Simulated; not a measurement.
# Cl4Te4In4, a composed functional: a self-consistent calculation at fixed positions

Program: an electronic-structure code (development build), plane waves with its own PAW datasets. The cell is a known structure type with other elements put in, at an estimated volume. It was generated, and needn't be a real material.

## Input

Lengths are in Å, energies in eV and positions fractional. Keys for the starting density, mixing and convergence are left out.

```yaml
crystal:
  lattice:
    - [7.647195, 0.0, 0.0]
    - [0.0, 7.320513, 0.0]
    - [-3.617759, 0.0, 7.091069]
  atoms:
    - { symbol: Cl, position: [0.34, 0.3867, 0.6053] }
    - { symbol: Cl, position: [0.66, 0.8867, 0.8947] }
    - { symbol: Cl, position: [0.66, 0.6133, 0.3947] }
    - { symbol: Cl, position: [0.34, 0.1133, 0.1053] }
    - { symbol: Te, position: [0.8127, 0.3585, 0.0662] }
    - { symbol: Te, position: [0.1873, 0.8585, 0.4338] }
    - { symbol: Te, position: [0.1873, 0.6415, 0.9338] }
    - { symbol: Te, position: [0.8127, 0.1415, 0.5662] }
    - { symbol: In, position: [0.0378, 0.1956, 0.3896] }
    - { symbol: In, position: [0.9622, 0.6956, 0.1104] }
    - { symbol: In, position: [0.9622, 0.8044, 0.6104] }
    - { symbol: In, position: [0.0378, 0.3044, 0.8896] }
kpoints:
  mp_grid: { grid: [3, 3, 3], shift: [0.0, 0.0, 0.5] }
magnetization:
  spin_polarized: false
scf:
  occupations: { method: fermi_dirac }
  lower_state_search: "off"
hamiltonian:
  pseudopotentials: { kind: paw }
  xc: { exchange: rpw86, correlation: none }
total_charge: 1
basis:
  ecutwfc: 420
```

## Result

- Free energy: -54437.1648 eV per cell, -4536.4304 eV per atom (its zero depends on the PAW datasets)
- Energy extrapolated to zero smearing: -54437.0554 eV per cell
- Valence electrons: 143
- k-points at the start of the run: 10
- Spin: not polarised

Electrons near each atom are the smooth valence density's integral over a sphere (radii in Å: Cl 1.28, Te 1.40, In 1.40). The spheres may overlap, only waves up to 11 Å⁻¹ are summed, and the values aren't ionic charges.

| Atom | Electrons |
|---|---|
| Cl 1 | 6.09 |
| Cl 2 | 6.09 |
| Cl 3 | 6.09 |
| Cl 4 | 6.09 |
| Te 5 | 14.15 |
| Te 6 | 14.15 |
| Te 7 | 14.15 |
| Te 8 | 14.15 |
| In 9 | 11.53 |
| In 10 | 11.53 |
| In 11 | 11.53 |
| In 12 | 11.53 |

Long-wave Fourier components of the smooth valence density, as its integral over the cell times exp(-iG·r), in electrons:

| h k l | d, Å | Re | Im |
|---|---|---|---|
| 1 0 0 | 6.812 | 52.1 | 0.00 |
| 0 1 1 | 5.093 | -27.0 | 0.00 |
| 0 1 -1 | 5.093 | -27.0 | 0.00 |
| 1 1 0 | 4.987 | 15.4 | 0.00 |
| 1 -1 0 | 4.987 | -15.4 | 0.00 |
| 1 1 -1 | 4.922 | -5.90 | 0.00 |
| 1 -1 -1 | 4.922 | -5.90 | 0.00 |
| 1 0 -2 | 3.969 | -8.37 | 0.00 |
| 0 2 0 | 3.660 | -33.4 | 0.00 |
| 1 1 1 | 3.560 | -42.4 | 0.00 |
| 1 -1 1 | 3.560 | -42.4 | 0.00 |
| 0 0 2 | 3.546 | 39.2 | 0.00 |
| 1 1 -2 | 3.489 | -9.94 | 0.00 |
| 1 -1 -2 | 3.489 | 9.94 | 0.00 |

This state isn't known to be the ground state.
